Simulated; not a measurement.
# B2O6V2, PBE: a self-consistent calculation at fixed positions

Program: an electronic-structure code (development build), plane waves with its own PAW datasets. The cell is strained, with displaced atoms. It was generated, and needn't be a real material.

## Input

Lengths are in Å, energies in eV and positions fractional. Keys for the starting density, mixing and convergence are left out.

```yaml
crystal:
  lattice:
    - [2.30532, 3.986203, 0.001215]
    - [-2.299629, 3.982918, 0.001514]
    - [-0.002209, -2.654729, 4.814987]
  atoms:
    - { symbol: B, position: [0.236995, 0.261079, 0.746736] }
    - { symbol: B, position: [0.750344, 0.755017, 0.261092] }
    - { symbol: O, position: [0.948747, 0.242129, 0.737425] }
    - { symbol: O, position: [0.556564, 0.955758, 0.749161] }
    - { symbol: O, position: [0.235925, 0.54531, 0.75004] }
    - { symbol: O, position: [0.066698, 0.741456, 0.255742] }
    - { symbol: O, position: [0.446751, 0.059045, 0.238362] }
    - { symbol: O, position: [0.734555, 0.434278, 0.229851] }
    - { symbol: V, position: [0.005873, 0.989813, 0.01367] }
    - { symbol: V, position: [0.492657, 0.519209, 0.502914] }
kpoints:
  mp_grid: { grid: [5, 5, 4], shift: [0.0, 0.0, 0.0] }
magnetization:
  spin_polarized: false
scf:
  occupations: { method: fermi_dirac }
  lower_state_search: "off"
hamiltonian:
  pseudopotentials: { kind: paw }
  xc: pbe
basis:
  ecutwfc: 420
```

## Result

- Free energy: -9547.4823 eV per cell, -954.7482 eV per atom (its zero depends on the PAW datasets)
- Energy extrapolated to zero smearing: -9547.2826 eV per cell
- Valence electrons: 68
- k-points at the start of the run: 51
- Spin: not polarised

Electrons near each atom are the smooth valence density's integral over a sphere (radii in Å: B 1.15, O 0.95, V 1.40). The spheres may overlap, only waves up to 11 Å⁻¹ are summed, and the values aren't ionic charges.

| Atom | Electrons |
|---|---|
| B 1 | 5.56 |
| B 2 | 4.67 |
| O 3 | 5.92 |
| O 4 | 5.87 |
| O 5 | 5.98 |
| O 6 | 5.90 |
| O 7 | 5.88 |
| O 8 | 5.86 |
| V 9 | 12.83 |
| V 10 | 12.77 |

Long-wave Fourier components of the smooth valence density, as the integral over the cell of the density times exp(-iG·r), in electrons:

| h k l | d, Å | Re | Im |
|---|---|---|---|
| 0 0 1 | 4.816 | 0.22 | -0.59 |
| 1 0 0 | 3.846 | -0.01 | -1.17 |
| 0 1 0 | 3.842 | 0.05 | 0.66 |
| 1 1 -1 | 3.841 | -0.09 | 2.75 |
| 1 0 -1 | 3.492 | 11.5 | 0.17 |
| 1 1 0 | 3.490 | 12.4 | 0.67 |
| 0 1 -1 | 3.488 | 11.6 | -0.05 |
| 1 0 1 | 2.678 | 18.7 | 0.65 |
| 0 1 1 | 2.677 | 19.6 | -1.19 |
| 1 1 -2 | 2.675 | 21.2 | 0.18 |
| 0 0 2 | 2.408 | -10.3 | -3.25 |
| 1 0 -2 | 2.340 | -0.96 | 0.48 |
| 1 1 1 | 2.340 | -0.18 | -1.09 |
| 0 1 -2 | 2.339 | 1.29 | 2.62 |

This state isn't known to be the ground state.
